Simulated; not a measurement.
# GdCu5, PBE: a self-consistent calculation at fixed positions

Program: an electronic-structure code (development build), plane waves with its own PAW datasets. The cell is a known structure type with other elements put in, at an estimated volume. It was generated, and needn't be a real material.

## Input

Lengths are in Å, energies in eV and positions fractional. Keys for the starting density, mixing and convergence are left out.

```yaml
crystal:
  lattice:
    - [5.12375177, 0.0, 0.0]
    - [-2.56187588, 4.4373026, 0.0]
    - [0.0, 0.0, 4.22414672]
  atoms:
    - { symbol: Gd, position: [0.0, 0.0, 0.0] }
    - { symbol: Cu, position: [0.5, 0.0, 0.5] }
    - { symbol: Cu, position: [0.5, 0.5, 0.5] }
    - { symbol: Cu, position: [0.0, 0.5, 0.5] }
    - { symbol: Cu, position: [0.3333, 0.6667, 0.0] }
    - { symbol: Cu, position: [0.6666, 0.3333, 0.0] }
kpoints:
  mp_grid: { grid: [4, 4, 4], shift: [0.0, 0.0, 0.5] }
magnetization:
  spin_polarized: true
scf:
  occupations: { method: fermi_dirac }
hamiltonian:
  pseudopotentials: { kind: paw }
  xc: pbe
basis:
  ecutwfc: 420
```

## Result

- Free energy: -42459.0726 eV per cell, -7076.5121 eV per atom (its zero depends on the PAW datasets)
- Energy extrapolated to zero smearing: -42458.9956 eV per cell
- Valence electrons: 113
- k-points at the start of the run: 14
- Spin: collinear
- Total spin moment of the cell: about 7.4 μB

Electrons near each atom are the smooth valence density's integral over a sphere (radii in Å: Gd 1.40, Cu 1.40). The spheres may overlap, only waves up to 11 Å⁻¹ are summed, and the values aren't ionic charges. The spin moments are the program's own, from other spheres that don't overlap.

| Atom | Electrons | Spin moment, μB |
|---|---|---|
| Gd 1 | 15.65 | 6.98 |
| Cu 2 | 18.64 | 0.04 |
| Cu 3 | 18.64 | 0.04 |
| Cu 4 | 18.64 | 0.04 |
| Cu 5 | 18.60 | 0.02 |
| Cu 6 | 18.60 | 0.02 |

Long-wave Fourier components of the smooth valence density, as its integral over the cell times exp(-iG·r), in electrons:

| h k l | d, Å | Re | Im |
|---|---|---|---|
| 0 1 0 | 4.437 | -19.9 | 0.00 |
| 1 0 0 | 4.437 | -19.9 | -0.01 |
| 1 -1 0 | 4.437 | -19.9 | -0.01 |
| 0 0 1 | 4.224 | -3.26 | 0.00 |
| 0 1 1 | 3.059 | 10.6 | 0.00 |
| 0 1 -1 | 3.059 | 10.6 | 0.00 |
| 1 0 1 | 3.059 | 10.6 | 0.00 |
| 1 0 -1 | 3.059 | 10.6 | 0.00 |
| 1 -1 1 | 3.059 | 10.6 | 0.00 |
| 1 -1 -1 | 3.059 | 10.6 | 0.00 |
| 1 1 0 | 2.562 | 22.3 | 0.01 |
| 1 -2 0 | 2.562 | 22.3 | 0.01 |
| 2 -1 0 | 2.562 | 22.3 | 0.02 |
| 0 2 0 | 2.219 | 32.0 | 0.00 |

This state isn't known to be the ground state.
